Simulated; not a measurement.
# Ti4O12Ba4, PBE +U: a self-consistent calculation at fixed positions

Program: an electronic-structure code (development build), plane waves with its own PAW datasets. The cell is a crystal's, with a point defect. It was generated, and needn't be a real material.

## Input

Lengths are in Å, energies in eV and positions fractional. Keys for the starting density, mixing and convergence are left out.

```yaml
crystal:
  lattice:
    - [4.05440572, 4.05440572, 0.0]
    - [-4.05440572, 4.05440572, 0.0]
    - [0.0, 0.0, 8.10881143]
  atoms:
    - { symbol: Ti, position: [0.0, 0.0, 0.0] }
    - { symbol: Ti, position: [0.0, 0.0, 0.5] }
    - { symbol: Ti, position: [0.5, 0.5, 0.010368317] }
    - { symbol: Ti, position: [0.5, 0.5, 0.489631683] }
    - { symbol: O, position: [0.25, 0.75, 0.0] }
    - { symbol: O, position: [0.25, 0.75, 0.5] }
    - { symbol: O, position: [0.75, 0.25, 0.0] }
    - { symbol: O, position: [0.75, 0.25, 0.5] }
    - { symbol: O, position: [0.25, 0.25, 0.0] }
    - { symbol: O, position: [0.25, 0.25, 0.5] }
    - { symbol: O, position: [0.75, 0.75, 0.0] }
    - { symbol: O, position: [0.75, 0.75, 0.5] }
    - { symbol: O, position: [0.0, 0.0, 0.25] }
    - { symbol: O, position: [0.0, 0.0, 0.75] }
    - { symbol: O, position: [0.5, 0.5, 0.25] }
    - { symbol: O, position: [0.5, 0.5, 0.75], spin: 1.0 }
    - { symbol: Ba, position: [0.5, 0.0, 0.25] }
    - { symbol: Ba, position: [0.5, 0.0, 0.75] }
    - { symbol: Ba, position: [0.0, 0.5, 0.25] }
    - { symbol: Ba, position: [0.0, 0.5, 0.75] }
kpoints:
  mp_grid: { grid: [3, 3, 3], shift: [0.5, 0.5, 0.5] }
magnetization:
  spin_polarized: true
scf:
  occupations: { method: fermi_dirac, width: 0.0182 }
hamiltonian:
  pseudopotentials: { kind: paw }
  xc: pbe
  hubbard:
    projectors: all-electron-ortho-atomic
    sites: [{ species: O, l: p, u_eff: 5.12 }]
basis:
  ecutwfc: 420
total_charge: 1
```

## Result

- Free energy: -40624.5029 eV per cell, -2031.2251 eV per atom (its zero depends on the PAW datasets)
- Energy extrapolated to zero smearing: -40624.5029 eV per cell
- Valence electrons: 159
- k-points at the start of the run: 14 (the crystal's symmetry wasn't imposed)
- Spin: collinear
- Total spin moment of the cell: about 1.0 μB

Electrons near each atom are the smooth valence density's integral over a sphere (radii in Å: Ti 1.40, O 0.95, Ba 1.40). The spheres may overlap, only waves up to 11 Å⁻¹ are summed, and the values aren't ionic charges. The spin moments are the program's own, from other spheres that don't overlap.

| Atom | Electrons | Spin moment, μB |
|---|---|---|
| Ti 1 | 11.30 | -0.01 |
| Ti 2 | 11.30 | -0.01 |
| Ti 3 | 11.35 | -0.02 |
| Ti 4 | 11.35 | -0.02 |
| O 5 | 5.73 | 0.00 |
| O 6 | 5.73 | 0.00 |
| O 7 | 5.73 | 0.00 |
| O 8 | 5.73 | 0.00 |
| O 9 | 5.72 | 0.04 |
| O 10 | 5.72 | 0.04 |
| O 11 | 5.72 | 0.04 |
| O 12 | 5.72 | 0.04 |
| O 13 | 5.72 | 0.01 |
| O 14 | 5.73 | 0.01 |
| O 15 | 5.77 | -0.01 |
| O 16 | 5.51 | 0.77 |
| Ba 17 | 7.39 | 0.00 |
| Ba 18 | 7.38 | 0.01 |
| Ba 19 | 7.39 | 0.00 |
| Ba 20 | 7.38 | 0.01 |

Long-wave Fourier components of the smooth valence density, as its integral over the cell times exp(-iG·r), in electrons:

| h k l | d, Å | Re | Im |
|---|---|---|---|
| 0 0 1 | 8.109 | 0.00 | -1.55 |
| 0 1 0 | 5.734 | 0.23 | 0.00 |
| 1 0 0 | 5.734 | 0.23 | 0.00 |
| 0 1 1 | 4.682 | 0.00 | 1.40 |
| 0 1 -1 | 4.682 | 0.00 | -1.40 |
| 1 0 1 | 4.682 | 0.00 | 1.40 |
| 1 0 -1 | 4.682 | 0.00 | -1.40 |
| 1 1 0 | 4.054 | 33.8 | 0.00 |
| 1 -1 0 | 4.054 | 33.5 | 0.00 |
| 0 0 2 | 4.054 | 34.1 | 0.00 |
| 1 1 1 | 3.626 | 0.00 | -1.15 |
| 1 1 -1 | 3.626 | 0.00 | 1.15 |
| 1 -1 1 | 3.626 | 0.00 | -1.27 |
| 1 -1 -1 | 3.626 | 0.00 | 1.27 |

This state isn't known to be the ground state.
